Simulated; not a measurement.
# Co2Cl6Rb2, PBE: a self-consistent calculation at fixed positions

Program: an electronic-structure code (development build), plane waves with its own PAW datasets. The cell is a known structure type with other elements put in, at an estimated volume. It was generated, and needn't be a real material.

## Input

Lengths are in Å, energies in eV and positions fractional. Keys for the starting density, mixing and convergence are left out.

```yaml
crystal:
  lattice:
    - [4.94211618, 0.0, 0.0]
    - [0.0, 4.94211618, 0.0]
    - [0.0, 0.0, 9.88423236]
  symmetry: { detect: false, time_reversal: true }
  atoms:
    - { symbol: Co, position: [0.0, 0.0, 0.0], spin: 3.0 }
    - { symbol: Co, position: [0.0, 0.0, 0.5], spin: 3.0 }
    - { symbol: Cl, position: [0.5, 0.0, 0.0] }
    - { symbol: Cl, position: [0.5, 0.0, 0.5] }
    - { symbol: Cl, position: [0.0, 0.5, 0.0] }
    - { symbol: Cl, position: [0.0, 0.5, 0.5] }
    - { symbol: Cl, position: [0.0, 0.0, 0.25] }
    - { symbol: Cl, position: [0.0, 0.0, 0.75] }
    - { symbol: Rb, position: [0.5, 0.5, 0.25] }
    - { symbol: Rb, position: [0.5, 0.5, 0.75] }
kpoints:
  mp_grid: { grid: [4, 4, 2], shift: [0.5, 0.5, 0.5] }
magnetization:
  spin_polarized: true
scf:
  occupations: { method: gaussian, width: 0.0929 }
hamiltonian:
  pseudopotentials: { kind: paw }
  xc: pbe
basis:
  ecutwfc: 420
```

## Result

- Free energy: -23274.9472 eV per cell, -2327.4947 eV per atom (its zero depends on the PAW datasets)
- Energy extrapolated to zero smearing: -23274.9472 eV per cell
- Valence electrons: 94
- k-points at the start of the run: 16
- Spin: collinear
- Total spin moment of the cell: about 0.0 μB

Electrons near each atom are the smooth valence density's integral over a sphere (radii in Å: Co 1.39, Cl 1.28, Rb 1.40). The spheres may overlap, only waves up to 11 Å⁻¹ are summed, and the values aren't ionic charges. The spin moments are the program's own, from other spheres that don't overlap.

| Atom | Electrons | Spin moment, μB |
|---|---|---|
| Co 1 | 16.04 | 2.48 |
| Co 2 | 16.04 | -2.48 |
| Cl 3 | 6.24 | 0.08 |
| Cl 4 | 6.24 | -0.08 |
| Cl 5 | 6.24 | 0.08 |
| Cl 6 | 6.24 | -0.08 |
| Cl 7 | 6.24 | 0.00 |
| Cl 8 | 6.24 | 0.00 |
| Rb 9 | 7.51 | 0.00 |
| Rb 10 | 7.51 | 0.00 |

Long-wave Fourier components of the smooth valence density, as the integral over the cell of the density times exp(-iG·r), in electrons:

| h k l | d, Å | Re | Im |
|---|---|---|---|
| 0 0 2 | 4.942 | 27.6 | 0.00 |
| 0 1 0 | 4.942 | 27.6 | 0.00 |
| 1 0 0 | 4.942 | 27.6 | 0.00 |
| 0 1 2 | 3.495 | 27.8 | 0.00 |
| 0 1 -2 | 3.495 | 27.9 | 0.00 |
| 1 0 2 | 3.495 | 27.8 | 0.00 |
| 1 0 -2 | 3.495 | 27.8 | 0.00 |
| 1 1 0 | 3.495 | 27.8 | 0.00 |
| 1 -1 0 | 3.495 | 27.8 | 0.00 |
| 1 1 1 | 3.295 | -0.02 | 0.00 |
| 1 1 -1 | 3.295 | -0.02 | 0.00 |
| 1 -1 1 | 3.295 | 0.02 | 0.00 |
| 1 -1 -1 | 3.295 | 0.02 | 0.00 |
| 1 1 2 | 2.853 | -3.15 | 0.00 |

This state isn't known to be the ground state.
